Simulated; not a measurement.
# DySi2, PBE: a self-consistent calculation at fixed positions

Program: an electronic-structure code (development build), plane waves with its own PAW datasets. The cell is a known structure type with other elements put in, at an estimated volume. It was generated, and needn't be a real material.

## Input

Lengths are in Å, energies in eV and positions fractional. Keys for the starting density, mixing and convergence are left out.

```yaml
crystal:
  lattice:
    - [1.877776, 3.252402, 0.0]
    - [-1.877776, 3.252402, 0.0]
    - [0.0, 0.0, 4.386047]
  atoms:
    - { symbol: Dy, position: [0.0, 0.0, 0.0] }
    - { symbol: Si, position: [0.3333, 0.3334, 0.5] }
    - { symbol: Si, position: [0.6666, 0.6667, 0.5] }
kpoints:
  mp_grid: { grid: [6, 6, 4], shift: [0.0, 0.0, 0.0] }
magnetization:
  spin_polarized: false
scf:
  occupations: { method: fermi_dirac }
  lower_state_search: "off"
hamiltonian:
  pseudopotentials: { kind: paw }
  xc: pbe
basis:
  ecutwfc: 420
```

## Result

- Free energy: -11874.7912 eV per cell, -3958.2637 eV per atom (its zero depends on the PAW datasets)
- Energy extrapolated to zero smearing: -11874.4477 eV per cell
- Valence electrons: 28
- k-points at the start of the run: 39
- Spin: not polarised

Electrons near each atom are the smooth valence density's integral over a sphere (radii in Å: Dy 1.40, Si 1.40). The spheres may overlap, only waves up to 11 Å⁻¹ are summed, and the values aren't ionic charges.

| Atom | Electrons |
|---|---|
| Dy 1 | 17.99 |
| Si 2 | 4.02 |
| Si 3 | 4.02 |

Long-wave Fourier components of the smooth valence density, as the integral over the cell of the density times exp(-iG·r), in electrons:

| h k l | d, Å | Re | Im |
|---|---|---|---|
| 0 0 1 | 4.386 | 11.2 | 0.00 |
| 0 1 0 | 3.252 | 12.0 | 0.00 |
| 1 0 0 | 3.252 | 12.0 | 0.00 |
| 1 1 0 | 3.252 | 12.0 | 0.00 |
| 0 1 1 | 2.612 | 12.1 | 0.00 |
| 0 1 -1 | 2.612 | 12.1 | 0.00 |
| 1 0 1 | 2.612 | 12.1 | 0.00 |
| 1 0 -1 | 2.612 | 12.1 | 0.00 |
| 1 1 1 | 2.612 | 12.1 | 0.00 |
| 1 1 -1 | 2.612 | 12.1 | 0.00 |
| 0 0 2 | 2.193 | 10.0 | 0.00 |
| 1 -1 0 | 1.878 | 7.81 | 0.00 |
| 1 2 0 | 1.878 | 7.81 | 0.00 |
| 2 1 0 | 1.878 | 7.81 | 0.00 |

This state isn't known to be the ground state. Spin polarisation was switched off, and a magnetic state may lie much lower.
